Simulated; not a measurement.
# Rb2O10Pb2C2, r2SCAN: a self-consistent calculation at fixed positions

Program: an electronic-structure code (development build), plane waves with its own PAW datasets. The cell is a known structure type with other elements put in, at an estimated volume. It was generated, and needn't be a real material.

## Input

Lengths are in Å, energies in eV and positions fractional. Keys for the starting density, mixing and convergence are left out.

```yaml
crystal:
  lattice:
    - [2.619778, 4.537588, 0.0]
    - [-2.619778, 4.537588, 0.0]
    - [0.0, 0.0, 10.704247]
  atoms:
    - { symbol: Rb, position: [0.0, 0.0, 0.0] }
    - { symbol: Rb, position: [0.0, 0.0, 0.5] }
    - { symbol: O, position: [0.3333, 0.3334, 0.435] }
    - { symbol: O, position: [0.6666, 0.6667, 0.935] }
    - { symbol: O, position: [0.3333, 0.3334, 0.065] }
    - { symbol: O, position: [0.6667, 0.6667, 0.565] }
    - { symbol: Pb, position: [0.3333, 0.3334, 0.25] }
    - { symbol: Pb, position: [0.6666, 0.6667, 0.75] }
    - { symbol: O, position: [0.811, 0.811, 0.25] }
    - { symbol: O, position: [0.189, 0.622, 0.75] }
    - { symbol: O, position: [0.378, 0.811, 0.25] }
    - { symbol: O, position: [0.189, 0.189, 0.75] }
    - { symbol: O, position: [0.811, 0.378, 0.25] }
    - { symbol: O, position: [0.622, 0.189, 0.75] }
    - { symbol: C, position: [0.6667, 0.6666, 0.25] }
    - { symbol: C, position: [0.3334, 0.3333, 0.75] }
kpoints:
  mp_grid: { grid: [4, 4, 2], shift: [0.0, 0.0, 0.5] }
magnetization:
  spin_polarized: false
scf:
  occupations: { method: fermi_dirac }
  lower_state_search: "off"
hamiltonian:
  pseudopotentials: { kind: paw }
  xc: r2scan
basis:
  ecutwfc: 500
```

## Result

- Free energy: -36578.1093 eV per cell, -2286.1318 eV per atom (its zero depends on the PAW datasets)
- Energy extrapolated to zero smearing: -36577.8743 eV per cell
- Valence electrons: 114
- k-points at the start of the run: 16
- Spin: not polarised

Electrons near each atom are the smooth valence density's integral over a sphere (radii in Å: Rb 1.40, O 0.95, Pb 1.40, C 1.06). The spheres may overlap, only waves up to 11 Å⁻¹ are summed, and the values aren't ionic charges.

| Atom | Electrons |
|---|---|
| Rb 1 | 7.45 |
| Rb 2 | 7.45 |
| O 3 | 5.47 |
| O 4 | 5.47 |
| O 5 | 5.47 |
| O 6 | 5.47 |
| Pb 7 | 12.09 |
| Pb 8 | 12.09 |
| O 9 | 5.89 |
| O 10 | 5.89 |
| O 11 | 5.89 |
| O 12 | 5.89 |
| O 13 | 5.89 |
| O 14 | 5.89 |
| C 15 | 5.69 |
| C 16 | 5.69 |

Long-wave Fourier components of the smooth valence density, as its integral over the cell times exp(-iG·r), in electrons:

| h k l | d, Å | Re | Im |
|---|---|---|---|
| 0 0 2 | 5.352 | -32.2 | 0.00 |
| 0 1 0 | 4.538 | -10.9 | 0.01 |
| 1 0 0 | 4.538 | -10.9 | 0.00 |
| 1 1 0 | 4.538 | -10.9 | 0.00 |
| 0 1 1 | 4.178 | -7.09 | 0.01 |
| 0 1 -1 | 4.178 | 7.09 | -0.01 |
| 1 0 1 | 4.178 | -7.10 | -0.01 |
| 1 0 -1 | 4.178 | 7.09 | 0.01 |
| 1 1 1 | 4.178 | 7.10 | 0.00 |
| 1 1 -1 | 4.178 | -7.09 | 0.00 |
| 0 1 2 | 3.461 | 13.6 | 0.00 |
| 0 1 -2 | 3.461 | 13.6 | 0.00 |
| 1 0 2 | 3.461 | 13.6 | 0.00 |
| 1 0 -2 | 3.461 | 13.6 | 0.00 |

This state isn't known to be the ground state.
